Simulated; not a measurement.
# Cu2Si2Ce2, PBE: a self-consistent calculation at fixed positions

Program: an electronic-structure code (development build), plane waves with its own PAW datasets. The cell matches entry 7221501 of the Crystallography Open Database, at 0.989 times its volume per atom.

## Input

Lengths are in Å, energies in eV and positions fractional. Keys for the starting density, mixing and convergence are left out.

```yaml
crystal:
  lattice:
    - [4.204422, 0.0, 0.0]
    - [-2.102211, 3.641139, 0.0]
    - [0.0, 0.0, 7.926562]
  atoms:
    - { symbol: Cu, position: [0.3333, 0.6667, 0.75] }
    - { symbol: Cu, position: [0.6666, 0.3333, 0.25] }
    - { symbol: Si, position: [0.3333, 0.6667, 0.25] }
    - { symbol: Si, position: [0.6666, 0.3333, 0.75] }
    - { symbol: Ce, position: [0.0, 0.0, 0.0] }
    - { symbol: Ce, position: [0.0, 0.0, 0.5] }
kpoints:
  mp_grid: { grid: [5, 5, 3], shift: [0.0, 0.0, 0.0] }
magnetization:
  spin_polarized: false
scf:
  occupations: { method: fermi_dirac }
  lower_state_search: "off"
hamiltonian:
  pseudopotentials: { kind: paw }
  xc: pbe
basis:
  ecutwfc: 420
```

## Result

- Free energy: -27676.6721 eV per cell, -4612.7787 eV per atom (its zero depends on the PAW datasets)
- Energy extrapolated to zero smearing: -27676.4431 eV per cell
- Valence electrons: 70
- k-points at the start of the run: 18
- Spin: not polarised

Electrons near each atom are the smooth valence density's integral over a sphere (radii in Å: Cu 1.40, Si 1.40, Ce 1.40). The spheres may overlap, only waves up to 11 Å⁻¹ are summed, and the values aren't ionic charges.

| Atom | Electrons |
|---|---|
| Cu 1 | 18.72 |
| Cu 2 | 18.72 |
| Si 3 | 3.45 |
| Si 4 | 3.45 |
| Ce 5 | 9.34 |
| Ce 6 | 9.34 |

Long-wave Fourier components of the smooth valence density, as its integral over the cell times exp(-iG·r), in electrons:

| h k l | d, Å | Re | Im |
|---|---|---|---|
| 0 0 2 | 3.963 | -22.9 | 0.00 |
| 0 1 0 | 3.641 | -5.41 | 0.00 |
| 1 0 0 | 3.641 | -5.42 | -0.01 |
| 1 -1 0 | 3.641 | -5.42 | -0.01 |
| 0 1 1 | 3.309 | -23.8 | 0.00 |
| 0 1 -1 | 3.309 | 23.8 | 0.00 |
| 1 0 1 | 3.309 | 23.8 | 0.01 |
| 1 0 -1 | 3.309 | -23.8 | -0.01 |
| 1 -1 1 | 3.309 | -23.8 | -0.01 |
| 1 -1 -1 | 3.309 | 23.8 | 0.01 |
| 0 1 2 | 2.681 | 21.7 | 0.00 |
| 0 1 -2 | 2.681 | 21.7 | 0.00 |
| 1 0 2 | 2.681 | 21.8 | 0.00 |
| 1 0 -2 | 2.681 | 21.8 | 0.00 |

This state isn't known to be the ground state.
